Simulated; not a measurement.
# ZrLuO3FBi2, a composed functional: a self-consistent calculation at fixed positions

Program: an electronic-structure code (development build), plane waves with its own PAW datasets. The cell is a crystal's, with a point defect. It was generated, and needn't be a real material.

## Input

Lengths are in Å, energies in eV and positions fractional. Keys for the starting density, mixing and convergence are left out.

```yaml
crystal:
  lattice:
    - [3.734951, 0.013957, -0.002936]
    - [0.013957, 3.717512, 0.018047]
    - [-0.006802, 0.041805, 8.646918]
  atoms:
    - { symbol: Zr, position: [0.94466, 0.001443, 0.50329] }
    - { symbol: Lu, position: [0.948465, 0.996882, 0.032606] }
    - { symbol: O, position: [0.546273, 0.990711, 0.814112] }
    - { symbol: F, position: [0.020864, 0.519008, 0.857918] }
    - { symbol: O, position: [0.497294, 0.982972, 0.184381] }
    - { symbol: O, position: [0.026956, 0.527997, 0.129834] }
    - { symbol: Bi, position: [0.566978, 0.507615, 0.726802] }
    - { symbol: Bi, position: [0.441844, 0.540953, 0.271993] }
kpoints:
  mp_grid: { grid: [5, 5, 2], shift: [0.5, 0.5, 0.0] }
magnetization:
  spin_polarized: false
scf:
  occupations: { method: cold, width: 0.1309 }
  lower_state_search: "off"
hamiltonian:
  pseudopotentials: { kind: paw }
  xc: { exchange: r2scan, correlation: pbe }
total_charge: 2
basis:
  ecutwfc: 500
```

## Result

- Free energy: -46297.3546 eV per cell, -5787.1693 eV per atom (its zero depends on the PAW datasets)
- Energy extrapolated to zero smearing: -46297.3498 eV per cell
- Valence electrons: 90
- k-points at the start of the run: 26
- Spin: not polarised

Electrons near each atom are the smooth valence density's integral over a sphere (radii in Å: Zr 1.40, Lu 1.40, O 0.95, F 0.96, Bi 1.40). The spheres may overlap, only waves up to 11 Å⁻¹ are summed, and the values aren't ionic charges.

| Atom | Electrons |
|---|---|
| Zr 1 | 9.63 |
| Lu 2 | 23.16 |
| O 3 | 5.80 |
| F 4 | 6.83 |
| O 5 | 5.96 |
| O 6 | 5.93 |
| Bi 7 | 13.06 |
| Bi 8 | 13.33 |

Long-wave Fourier components of the smooth valence density, as its integral over the cell times exp(-iG·r), in electrons:

| h k l | d, Å | Re | Im |
|---|---|---|---|
| 0 0 1 | 8.647 | 21.3 | -3.51 |
| 0 0 2 | 4.323 | -2.20 | -7.89 |
| 1 0 0 | 3.735 | 8.43 | 8.76 |
| 0 1 0 | 3.717 | 6.54 | 5.61 |
| 1 0 -1 | 3.431 | 23.5 | 4.93 |
| 0 1 1 | 3.427 | 13.3 | -3.42 |
| 1 0 1 | 3.427 | 9.59 | 0.77 |
| 0 1 -1 | 3.403 | 8.89 | 6.12 |
| 0 0 3 | 2.882 | -2.12 | -9.88 |
| 0 1 2 | 2.832 | 30.1 | -10.1 |
| 1 0 -2 | 2.829 | 34.3 | 11.2 |
| 1 0 2 | 2.824 | 40.0 | 0.24 |
| 0 1 -2 | 2.805 | 29.8 | 5.06 |
| 1 1 0 | 2.645 | 15.2 | 7.80 |

This state isn't known to be the ground state.
